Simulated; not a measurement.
# C2PtRb2, HSE06: a self-consistent calculation at fixed positions

Program: an electronic-structure code (development build), plane waves with its own PAW datasets. The cell is strained, with displaced atoms. It was generated, and needn't be a real material.

## Input

Lengths are in Å, energies in eV and positions fractional. Keys for the starting density, mixing and convergence are left out.

```yaml
crystal:
  lattice:
    - [5.416713, 0.006424, 0.104815]
    - [-2.702793, 4.754891, -0.025888]
    - [0.101998, 0.029799, 5.431005]
  atoms:
    - { symbol: C, position: [0.986599, 0.009065, 0.373379] }
    - { symbol: C, position: [0.95853, 0.005896, 0.643901] }
    - { symbol: Pt, position: [0.036423, 0.00849, 0.009184] }
    - { symbol: Rb, position: [0.3331, 0.648808, 0.276554] }
    - { symbol: Rb, position: [0.618634, 0.307804, 0.725382] }
kpoints:
  mp_grid: { grid: [3, 2, 2], shift: [0, 0, 0] }
magnetization:
  spin_polarized: false
scf:
  occupations: { method: fermi_dirac }
hamiltonian:
  pseudopotentials: { kind: paw }
  xc: hse06
basis:
  ecutwfc: 420
```

## Result

The hybrid ran on the mesh above. Its free energy and density were then corrected to a 4×4×4 mesh, by adding the change that a PBE run showed between the two meshes.

- Free energy: -19565.4922 eV per cell, -3913.0984 eV per atom (its zero depends on the PAW datasets)
- Valence electrons: 44
- k-points at the start of the run: 8
- Spin: not polarised

Electrons near each atom are the smooth valence density's integral over a sphere (radii in Å: C 1.06, Pt 1.40, Rb 1.40). The spheres may overlap, only waves up to 11 Å⁻¹ are summed, and the values aren't ionic charges.

| Atom | Electrons |
|---|---|
| C 1 | 3.85 |
| C 2 | 3.83 |
| Pt 3 | 17.23 |
| Rb 4 | 7.47 |
| Rb 5 | 7.48 |

Long-wave Fourier components of the smooth valence density, as its integral over the cell times exp(-iG·r), in electrons:

| h k l | d, Å | Re | Im |
|---|---|---|---|
| 0 0 1 | 5.428 | 8.68 | -0.62 |
| 0 1 0 | 4.758 | 15.3 | -1.92 |
| 1 0 0 | 4.710 | 13.0 | -3.41 |
| 1 -1 0 | 4.701 | 16.0 | -1.22 |
| 1 0 1 | 3.627 | 1.30 | -5.07 |
| 1 -1 1 | 3.603 | 18.4 | -3.48 |
| 0 1 1 | 3.598 | 18.5 | 0.21 |
| 0 1 -1 | 3.558 | 1.04 | -1.11 |
| 1 -1 -1 | 3.506 | 0.74 | -2.52 |
| 1 0 -1 | 3.491 | 17.7 | -1.49 |
| 1 1 0 | 2.739 | 20.3 | -0.23 |
| 1 -2 0 | 2.734 | 20.8 | -1.02 |
| 0 0 2 | 2.714 | 2.50 | -1.08 |
| 2 -1 0 | 2.707 | 19.3 | -1.23 |

This state isn't known to be the ground state.
